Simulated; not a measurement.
# SeBi2O2, r2SCAN: a self-consistent calculation at fixed positions

Program: an electronic-structure code (development build), plane waves with its own PAW datasets. The cell is strained, with displaced atoms. It was generated, and needn't be a real material.

## Input

Lengths are in Å, energies in eV and positions fractional. Keys for the starting density, mixing and convergence are left out.

```yaml
crystal:
  lattice:
    - [0.021679, 3.888906, -0.017941]
    - [3.835043, 0.021679, 0.004006]
    - [1.922074, 1.983449, -6.077253]
  atoms:
    - { symbol: Se, position: [0.997922, 0.011496, 0.978036] }
    - { symbol: Bi, position: [0.391188, 0.31444, 0.291192] }
    - { symbol: Bi, position: [0.636109, 0.649649, 0.702898] }
    - { symbol: O, position: [0.482554, 0.023321, 0.994008] }
    - { symbol: O, position: [0.017848, 0.475947, 0.017268] }
kpoints:
  mp_grid: { grid: [5, 5, 3], shift: [0.5, 0.0, 0.5] }
magnetization:
  spin_polarized: false
scf:
  occupations: { method: fermi_dirac }
  lower_state_search: "off"
hamiltonian:
  pseudopotentials: { kind: paw }
  xc: r2scan
basis:
  ecutwfc: 500
```

## Result

- Free energy: -31430.9388 eV per cell, -6286.1878 eV per atom (its zero depends on the PAW datasets)
- Energy extrapolated to zero smearing: -31430.9078 eV per cell
- Valence electrons: 58
- k-points at the start of the run: 38
- Spin: not polarised

Electrons near each atom are the smooth valence density's integral over a sphere (radii in Å: Se 1.40, Bi 1.40, O 0.95). The spheres may overlap, only waves up to 11 Å⁻¹ are summed, and the values aren't ionic charges.

| Atom | Electrons |
|---|---|
| Se 1 | 15.75 |
| Bi 2 | 12.61 |
| Bi 3 | 12.66 |
| O 4 | 5.76 |
| O 5 | 5.76 |

Long-wave Fourier components of the smooth valence density, as the integral over the cell of the density times exp(-iG·r), in electrons:

| h k l | d, Å | Re | Im |
|---|---|---|---|
| 0 0 1 | 6.070 | 18.3 | 1.44 |
| 1 0 1 | 3.713 | 2.99 | 0.63 |
| 1 0 0 | 3.693 | -1.45 | 0.26 |
| 0 1 0 | 3.659 | 2.80 | -3.31 |
| 0 1 1 | 3.655 | -1.03 | -1.65 |
| 0 0 2 | 3.035 | 5.62 | 1.76 |
| 1 0 2 | 2.817 | 23.9 | 0.07 |
| 1 0 -1 | 2.791 | 22.6 | -2.90 |
| 0 1 -1 | 2.787 | 23.9 | -2.65 |
| 0 1 2 | 2.780 | 22.5 | 3.93 |
| 1 1 1 | 2.746 | 16.0 | 1.80 |
| 1 -1 0 | 2.715 | 15.2 | -1.73 |
| 1 1 2 | 2.507 | -2.10 | 2.37 |
| 1 1 0 | 2.497 | -1.34 | -0.64 |

This state isn't known to be the ground state.
